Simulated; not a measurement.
# K3Au3Sb2, HSE06: a self-consistent calculation at fixed positions

Program: an electronic-structure code (development build), plane waves with its own PAW datasets. The cell is strained, with displaced atoms. It was generated, and needn't be a real material.

## Input

Lengths are in Å, energies in eV and positions fractional. Keys for the starting density, mixing and convergence are left out.

```yaml
crystal:
  lattice:
    - [6.224886, 0.001933, 0.001065]
    - [-3.110769, 5.383394, -0.012483]
    - [-3.110652, 1.77785, 7.250723]
  atoms:
    - { symbol: K, position: [0.506814, 0.490215, 0.482494] }
    - { symbol: Au, position: [0.473978, 0.011667, 0.001159] }
    - { symbol: Au, position: [0.01497, 0.531021, 0.002048] }
    - { symbol: Au, position: [0.475656, 0.464581, 0.010527] }
    - { symbol: Sb, position: [0.234747, 0.766486, 0.72217] }
    - { symbol: Sb, position: [0.729714, 0.229621, 0.26265] }
    - { symbol: K, position: [0.090902, 0.917402, 0.224517] }
    - { symbol: K, position: [0.929574, 0.0952, 0.759527] }
kpoints:
  mp_grid: { grid: [2, 2, 2], shift: [0, 0, 0] }
magnetization:
  spin_polarized: false
scf:
  occupations: { method: fermi_dirac }
hamiltonian:
  pseudopotentials: { kind: paw }
  xc: hse06
basis:
  ecutwfc: 420
```

## Result

The hybrid ran on the mesh above. Its free energy and density were then corrected to a 4×4×3 mesh, by adding the change that a PBE run showed between the two meshes.

- Free energy: -57053.7904 eV per cell, -7131.7238 eV per atom (its zero depends on the PAW datasets)
- Valence electrons: 114
- k-points at the start of the run: 8
- Spin: not polarised

Electrons near each atom are the smooth valence density's integral over a sphere (radii in Å: K 1.40, Au 1.40, Sb 1.40). The spheres may overlap, only waves up to 11 Å⁻¹ are summed, and the values aren't ionic charges.

| Atom | Electrons |
|---|---|
| K 1 | 7.80 |
| Au 2 | 17.95 |
| Au 3 | 17.87 |
| Au 4 | 17.91 |
| Sb 5 | 13.19 |
| Sb 6 | 13.34 |
| K 7 | 7.87 |
| K 8 | 7.85 |

Long-wave Fourier components of the smooth valence density, as its integral over the cell times exp(-iG·r), in electrons:

| h k l | d, Å | Re | Im |
|---|---|---|---|
| 0 0 1 | 7.255 | 42.7 | -2.42 |
| 0 1 0 | 5.232 | -7.61 | -2.47 |
| 1 0 0 | 5.230 | -10.8 | -7.12 |
| 1 -1 -1 | 5.227 | -8.69 | -5.19 |
| 1 0 -1 | 4.834 | -24.2 | -10.8 |
| 1 -1 0 | 4.833 | -25.6 | -9.61 |
| 0 1 1 | 4.817 | -24.0 | -0.64 |
| 0 1 -1 | 3.836 | 8.16 | -2.96 |
| 1 0 1 | 3.826 | 8.30 | -1.11 |
| 1 -1 -2 | 3.824 | 9.81 | -5.84 |
| 0 0 2 | 3.628 | 15.0 | -4.15 |
| 1 -1 1 | 3.390 | -22.8 | -5.45 |
| 1 0 -2 | 3.390 | -20.4 | -3.94 |
| 0 1 2 | 3.378 | -22.9 | -1.21 |

This state isn't known to be the ground state.
